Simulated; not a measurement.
# La2O2Ca, a composed functional: a self-consistent calculation at fixed positions

Program: an electronic-structure code (development build), plane waves with its own PAW datasets. The cell is a slab in vacuum. It was generated, and needn't be a real material.

## Input

Lengths are in Å, energies in eV and positions fractional. Keys for the starting density, mixing and convergence are left out.

```yaml
crystal:
  lattice:
    - [4.01975, 0.0, 0.0]
    - [1.972438, 6.708199, 0.0]
    - [0.0, 0.0, 16.837424]
  atoms:
    - { symbol: La, position: [0.264579, 0.498874, 0.193424] }
    - { symbol: La, position: [0.689433, 0.70584, 0.036017] }
    - { symbol: O, position: [0.218886, 0.528349, 0.058368] }
    - { symbol: O, position: [0.697685, 0.621651, 0.166577] }
    - { symbol: Ca, position: [0.939437, 0.08601, 0.118716] }
kpoints:
  mp_grid: { grid: [5, 3, 1], shift: [0.5, 0.5, 0.0] }
magnetization:
  spin_polarized: false
scf:
  occupations: { method: cold, width: 0.0641 }
  lower_state_search: "off"
hamiltonian:
  pseudopotentials: { kind: paw }
  xc: { exchange: r2scan, correlation: pbesol }
basis:
  ecutwfc: 500
```

## Result

- Free energy: -15517.4149 eV per cell, -3103.4830 eV per atom (its zero depends on the PAW datasets)
- Energy extrapolated to zero smearing: -15517.4149 eV per cell
- Valence electrons: 44
- k-points at the start of the run: 8
- Spin: not polarised

Electrons near each atom are the smooth valence density's integral over a sphere (radii in Å: La 1.40, O 0.95, Ca 1.40). The spheres may overlap, only waves up to 11 Å⁻¹ are summed, and the values aren't ionic charges.

| Atom | Electrons |
|---|---|
| La 1 | 8.39 |
| La 2 | 8.32 |
| O 3 | 5.72 |
| O 4 | 5.79 |
| Ca 5 | 8.33 |

Long-wave Fourier components of the smooth valence density, as its integral over the cell times exp(-iG·r), in electrons:

| h k l | d, Å | Re | Im |
|---|---|---|---|
| 0 0 1 | 16.837 | 29.7 | -26.2 |
| 0 0 2 | 8.419 | 3.50 | -28.4 |
| 0 1 0 | 6.708 | -13.2 | 8.64 |
| 0 1 1 | 6.232 | -4.52 | 16.4 |
| 0 1 -1 | 6.232 | -9.74 | -1.44 |
| 0 0 3 | 5.612 | -8.93 | -12.6 |
| 0 1 2 | 5.246 | 5.56 | 11.6 |
| 0 1 -2 | 5.246 | -1.07 | -1.44 |
| 0 1 3 | 4.305 | 4.32 | 1.91 |
| 0 1 -3 | 4.305 | 0.01 | 5.70 |
| 0 0 4 | 4.209 | -4.14 | -0.46 |
| 1 0 0 | 3.857 | 2.75 | 1.67 |
| 1 1 0 | 3.845 | 0.14 | 1.79 |
| 1 0 1 | 3.759 | 2.39 | 0.42 |

This state isn't known to be the ground state.
